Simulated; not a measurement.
# N8Zn4Ge4, LDA: a self-consistent calculation at fixed positions

Program: an electronic-structure code (development build), plane waves with its own PAW datasets. The cell is a known structure type with other elements put in, at an estimated volume, with no exact symmetry. It was generated, and needn't be a real material.

## Input

Lengths are in Å, energies in eV and positions fractional. Keys for the starting density, mixing and convergence are left out.

```yaml
crystal:
  lattice:
    - [5.38552341, 2.684e-05, 4.673e-05]
    - [3.182e-05, 6.35946277, 7.258e-05]
    - [4.474e-05, 5.866e-05, 5.12872018]
  atoms:
    - { symbol: "N", position: [0.072472, 0.114573, 0.393898] }
    - { symbol: "N", position: [0.909892, 0.879918, 0.862775] }
    - { symbol: "N", position: [0.406017, 0.60624, 0.867456] }
    - { symbol: "N", position: [0.555046, 0.374897, 0.355945] }
    - { symbol: Zn, position: [0.080032, 0.621443, 0.994744] }
    - { symbol: Zn, position: [0.910929, 0.369794, 0.506896] }
    - { symbol: Zn, position: [0.414967, 0.122005, 0.499652] }
    - { symbol: Zn, position: [0.596756, 0.884738, 0.003488] }
    - { symbol: Ge, position: [0.080265, 0.129724, 0.016257] }
    - { symbol: Ge, position: [0.899328, 0.882096, 0.475407] }
    - { symbol: Ge, position: [0.429226, 0.627972, 0.479789] }
    - { symbol: Ge, position: [0.580264, 0.386812, 0.995235] }
    - { symbol: "N", position: [0.095552, 0.628991, 0.374253] }
    - { symbol: "N", position: [0.887511, 0.373512, 0.887916] }
    - { symbol: "N", position: [0.393733, 0.140138, 0.904516] }
    - { symbol: "N", position: [0.601862, 0.871961, 0.36657] }
kpoints:
  mp_grid: { grid: [4, 3, 4], shift: [0.0, 0.0, 0.5] }
magnetization:
  spin_polarized: false
scf:
  occupations: { method: fermi_dirac, width: 0.0239 }
  lower_state_search: "off"
hamiltonian:
  pseudopotentials: { kind: paw }
  xc: lda
basis:
  ecutwfc: 420
```

## Result

- Free energy: -32842.0921 eV per cell, -2052.6308 eV per atom (its zero depends on the PAW datasets)
- Energy extrapolated to zero smearing: -32842.0921 eV per cell
- Valence electrons: 144
- k-points at the start of the run: 24
- Spin: not polarised

Electrons near each atom are the smooth valence density's integral over a sphere (radii in Å: N 1.02, Zn 1.40, Ge 1.40). The spheres may overlap, only waves up to 11 Å⁻¹ are summed, and the values aren't ionic charges.

| Atom | Electrons |
|---|---|
| N 1 | 5.09 |
| N 2 | 4.95 |
| N 3 | 5.02 |
| N 4 | 5.06 |
| Zn 5 | 12.39 |
| Zn 6 | 12.10 |
| Zn 7 | 12.18 |
| Zn 8 | 12.38 |
| Ge 9 | 13.97 |
| Ge 10 | 14.43 |
| Ge 11 | 14.01 |
| Ge 12 | 14.62 |
| N 13 | 4.95 |
| N 14 | 5.10 |
| N 15 | 5.04 |
| N 16 | 5.22 |

Long-wave Fourier components of the smooth valence density, as the integral over the cell of the density times exp(-iG·r), in electrons:

| h k l | d, Å | Re | Im |
|---|---|---|---|
| 0 1 0 | 6.359 | -0.03 | -1.05 |
| 1 0 0 | 5.386 | -0.83 | 2.79 |
| 0 0 1 | 5.129 | 0.85 | -4.23 |
| 1 1 0 | 4.110 | 3.65 | 1.21 |
| 1 -1 0 | 4.110 | 7.49 | 2.29 |
| 0 1 1 | 3.992 | -0.42 | -7.11 |
| 0 1 -1 | 3.992 | -3.91 | -2.73 |
| 1 0 1 | 3.714 | 0.27 | -0.08 |
| 1 0 -1 | 3.714 | 0.98 | -1.17 |
| 1 1 1 | 3.207 | 0.22 | -0.82 |
| 1 -1 -1 | 3.207 | -2.07 | -0.86 |
| 1 -1 1 | 3.207 | 1.23 | -6.30 |
| 1 1 -1 | 3.207 | -1.30 | 0.28 |
| 0 2 0 | 3.180 | 3.08 | 0.04 |

This state isn't known to be the ground state.
